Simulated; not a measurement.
# Pt2Si, a composed functional: a self-consistent calculation at fixed positions

Program: an electronic-structure code (development build), plane waves with its own PAW datasets. The cell matches entry 1539010 of the Crystallography Open Database, at 0.988 times its volume per atom.

## Input

Lengths are in Å, energies in eV and positions fractional. Keys for the starting density, mixing and convergence are left out.

```yaml
crystal:
  lattice:
    - [0.0, 3.932384, 0.0]
    - [3.932384, 0.0, 0.0]
    - [1.966192, 1.966192, -2.969707]
  atoms:
    - { symbol: Pt, position: [0.75, 0.25, 0.5] }
    - { symbol: Pt, position: [0.25, 0.75, 0.5] }
    - { symbol: Si, position: [0.0, 0.0, 0.0] }
kpoints:
  mp_grid: { grid: [6, 6, 6], shift: [0.0, 0.0, 0.0] }
magnetization:
  spin_polarized: false
scf:
  occupations: { method: fermi_dirac }
  lower_state_search: "off"
hamiltonian:
  pseudopotentials: { kind: paw }
  xc: { exchange: { slater: 0.58, b88: 0.42 }, correlation: pbe }
basis:
  ecutwfc: 420
```

## Result

- Free energy: -25267.0642 eV per cell, -8422.3547 eV per atom (its zero depends on the PAW datasets)
- Energy extrapolated to zero smearing: -25267.0537 eV per cell
- Valence electrons: 40
- k-points at the start of the run: 30
- Spin: not polarised

Electrons near each atom are the smooth valence density's integral over a sphere (radii in Å: Pt 1.40, Si 1.40). The spheres may overlap, only waves up to 11 Å⁻¹ are summed, and the values aren't ionic charges.

| Atom | Electrons |
|---|---|
| Pt 1 | 17.23 |
| Pt 2 | 17.23 |
| Si 3 | 4.17 |

Long-wave Fourier components of the smooth valence density, as its integral over the cell times exp(-iG·r), in electrons:

| h k l | d, Å | Re | Im |
|---|---|---|---|
| 0 1 0 | 3.279 | 1.27 | 0.00 |
| 1 0 0 | 3.279 | 1.27 | 0.00 |
| 0 1 1 | 3.279 | 1.27 | 0.00 |
| 1 0 1 | 3.279 | 1.27 | 0.00 |
| 0 0 1 | 2.970 | -20.4 | 0.00 |
| 1 1 1 | 2.781 | -19.2 | 0.00 |
| 1 -1 0 | 2.781 | -19.2 | 0.00 |
| 1 1 0 | 2.030 | 13.0 | 0.00 |
| 1 -1 1 | 2.030 | 13.0 | 0.00 |
| 1 -1 -1 | 2.030 | 13.0 | 0.00 |
| 1 1 2 | 2.030 | 13.0 | 0.00 |
| 0 2 1 | 1.966 | 12.3 | 0.00 |
| 2 0 1 | 1.966 | 12.3 | 0.00 |
| 0 1 -1 | 1.768 | -0.23 | 0.00 |

This state isn't known to be the ground state.
